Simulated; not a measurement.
# F12Pt2K4Cl, PBE: a self-consistent calculation at fixed positions

Program: an electronic-structure code (development build), plane waves with its own PAW datasets. The cell is a crystal's, with a point defect. It was generated, and needn't be a real material.

## Input

Lengths are in Å, energies in eV and positions fractional. Keys for the starting density, mixing and convergence are left out.

```yaml
crystal:
  lattice:
    - [6.029262, -0.029886, 0.00892]
    - [-3.033327, 5.227511, 4.908011]
    - [3.047699, -5.198277, 4.885504]
  atoms:
    - { symbol: F, position: [0.160682, 0.031048, 0.216842] }
    - { symbol: F, position: [0.124274, 0.547384, 0.712544] }
    - { symbol: F, position: [0.142536, 0.798273, 0.455238] }
    - { symbol: F, position: [0.146087, 0.267674, 0.016257] }
    - { symbol: F, position: [0.735257, 0.079669, 0.170136] }
    - { symbol: F, position: [0.69654, 0.533311, 0.662947] }
    - { symbol: F, position: [0.880107, 0.472562, 0.303471] }
    - { symbol: F, position: [0.833687, 0.958121, 0.809437] }
    - { symbol: F, position: [0.303656, 0.439403, 0.322346] }
    - { symbol: F, position: [0.295373, 0.975276, 0.819667] }
    - { symbol: F, position: [0.858095, 0.710718, 0.01048] }
    - { symbol: F, position: [0.89316, 0.226923, 0.507617] }
    - { symbol: Pt, position: [0.0356, 0.004412, 0.989881] }
    - { symbol: Pt, position: [0.01601, 0.513744, 0.504608] }
    - { symbol: K, position: [0.303448, 0.663521, 0.043115] }
    - { symbol: K, position: [0.321028, 0.199889, 0.52858] }
    - { symbol: K, position: [0.679387, 0.81653, 0.46626] }
    - { symbol: K, position: [0.678867, 0.288682, 0.972717] }
    - { symbol: Cl, position: [0.019757, 0.242502, 0.239385] }
kpoints:
  mp_grid: { grid: [4, 3, 3], shift: [0.0, 0.5, 0.0] }
magnetization:
  spin_polarized: false
scf:
  occupations: { method: fermi_dirac }
  lower_state_search: "off"
hamiltonian:
  pseudopotentials: { kind: paw }
  xc: pbe
basis:
  ecutwfc: 420
```

## Result

- Free energy: -41966.2359 eV per cell, -2208.7493 eV per atom (its zero depends on the PAW datasets)
- Energy extrapolated to zero smearing: -41966.1040 eV per cell
- Valence electrons: 163
- k-points at the start of the run: 19
- Spin: not polarised

Electrons near each atom are the smooth valence density's integral over a sphere (radii in Å: F 0.96, Pt 1.40, K 1.40, Cl 1.28). The spheres may overlap, only waves up to 11 Å⁻¹ are summed, and the values aren't ionic charges.

| Atom | Electrons |
|---|---|
| F 1 | 6.72 |
| F 2 | 6.73 |
| F 3 | 6.65 |
| F 4 | 6.94 |
| F 5 | 6.77 |
| F 6 | 6.74 |
| F 7 | 6.76 |
| F 8 | 6.66 |
| F 9 | 6.76 |
| F 10 | 6.98 |
| F 11 | 6.64 |
| F 12 | 6.72 |
| Pt 13 | 18.17 |
| Pt 14 | 17.63 |
| K 15 | 7.80 |
| K 16 | 7.80 |
| K 17 | 7.79 |
| K 18 | 7.80 |
| Cl 19 | 7.28 |

Long-wave Fourier components of the smooth valence density, as its integral over the cell times exp(-iG·r), in electrons:

| h k l | d, Å | Re | Im |
|---|---|---|---|
| 0 1 0 | 7.150 | 0.45 | -8.31 |
| 0 0 1 | 7.107 | 0.08 | -8.54 |
| 1 -1 1 | 5.238 | 36.4 | -2.42 |
| 0 1 -1 | 5.198 | 43.8 | -3.42 |
| 1 0 0 | 5.193 | 49.6 | -6.44 |
| 1 0 1 | 5.141 | -4.19 | -7.12 |
| 1 -1 0 | 5.127 | 1.26 | 1.41 |
| 0 1 1 | 4.897 | 21.4 | -1.76 |
| 1 -2 1 | 3.672 | 0.14 | 3.25 |
| 1 -1 2 | 3.665 | 5.58 | -2.80 |
| 1 1 0 | 3.645 | -1.79 | -4.06 |
| 1 0 -1 | 3.629 | 3.66 | 5.32 |
| 1 -2 0 | 3.578 | 23.5 | -0.68 |
| 1 0 2 | 3.576 | 20.0 | 0.73 |

This state isn't known to be the ground state.
